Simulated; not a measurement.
# Te2O6Pb2, a composed functional: a self-consistent calculation at fixed positions

Program: an electronic-structure code (development build), plane waves with its own PAW datasets. The cell is a known structure type with other elements put in, then strained and with its atoms displaced. It was generated, and needn't be a real material.

## Input

Lengths are in Å, energies in eV and positions fractional. Keys for the starting density, mixing and convergence are left out.

```yaml
crystal:
  lattice:
    - [4.668155, 0.131013, -0.048693]
    - [0.159018, 5.46258, -0.006478]
    - [-1.988624, -0.061362, 6.27324]
  atoms:
    - { symbol: Te, position: [0.088285, 0.74292, 0.158017] }
    - { symbol: Te, position: [0.91724, 0.248774, 0.84206] }
    - { symbol: O, position: [0.703761, 0.74603, 0.121609] }
    - { symbol: O, position: [0.295741, 0.247165, 0.870133] }
    - { symbol: Pb, position: [0.640075, 0.254484, 0.29686] }
    - { symbol: Pb, position: [0.362404, 0.753876, 0.699736] }
    - { symbol: O, position: [0.204462, 0.515685, 0.333937] }
    - { symbol: O, position: [0.805509, 0.013178, 0.668341] }
    - { symbol: O, position: [0.80726, 0.484211, 0.66269] }
    - { symbol: O, position: [0.199832, 0.986912, 0.331788] }
kpoints:
  mp_grid: { grid: [4, 4, 3], shift: [0.5, 0.0, 0.0] }
magnetization:
  spin_polarized: false
scf:
  occupations: { method: fermi_dirac, width: 0.1067 }
  lower_state_search: "off"
hamiltonian:
  pseudopotentials: { kind: paw }
  xc: { exchange: b88, correlation: lda }
basis:
  ecutwfc: 420
```

## Result

- Free energy: -41665.3933 eV per cell, -4166.5393 eV per atom (its zero depends on the PAW datasets)
- Energy extrapolated to zero smearing: -41665.3933 eV per cell
- Valence electrons: 96
- k-points at the start of the run: 24
- Spin: not polarised

Electrons near each atom are the smooth valence density's integral over a sphere (radii in Å: Te 1.40, O 0.95, Pb 1.40). The spheres may overlap, only waves up to 11 Å⁻¹ are summed, and the values aren't ionic charges.

| Atom | Electrons |
|---|---|
| Te 1 | 16.24 |
| Te 2 | 16.24 |
| O 3 | 5.87 |
| O 4 | 5.89 |
| Pb 5 | 11.76 |
| Pb 6 | 11.76 |
| O 7 | 5.98 |
| O 8 | 5.92 |
| O 9 | 5.92 |
| O 10 | 5.88 |

Long-wave Fourier components of the smooth valence density, as its integral over the cell times exp(-iG·r), in electrons:

| h k l | d, Å | Re | Im |
|---|---|---|---|
| 0 0 1 | 6.252 | 4.53 | 0.08 |
| 0 1 0 | 5.456 | -0.53 | -0.02 |
| 1 0 0 | 4.430 | 11.4 | -0.44 |
| 1 0 -1 | 4.302 | 15.1 | -0.38 |
| 0 1 -1 | 4.114 | -9.95 | -1.18 |
| 0 1 1 | 4.108 | 9.85 | 1.18 |
| 1 1 0 | 3.534 | 15.9 | -0.57 |
| 1 1 -1 | 3.469 | -29.3 | 0.81 |
| 1 -1 0 | 3.352 | -15.6 | 0.16 |
| 1 -1 -1 | 3.294 | 27.9 | -0.32 |
| 1 0 1 | 3.178 | 1.46 | 0.56 |
| 0 0 2 | 3.126 | -29.5 | -0.37 |
| 1 0 -2 | 3.039 | -9.76 | 0.65 |
| 1 1 1 | 2.792 | 14.7 | -0.42 |

This state isn't known to be the ground state.
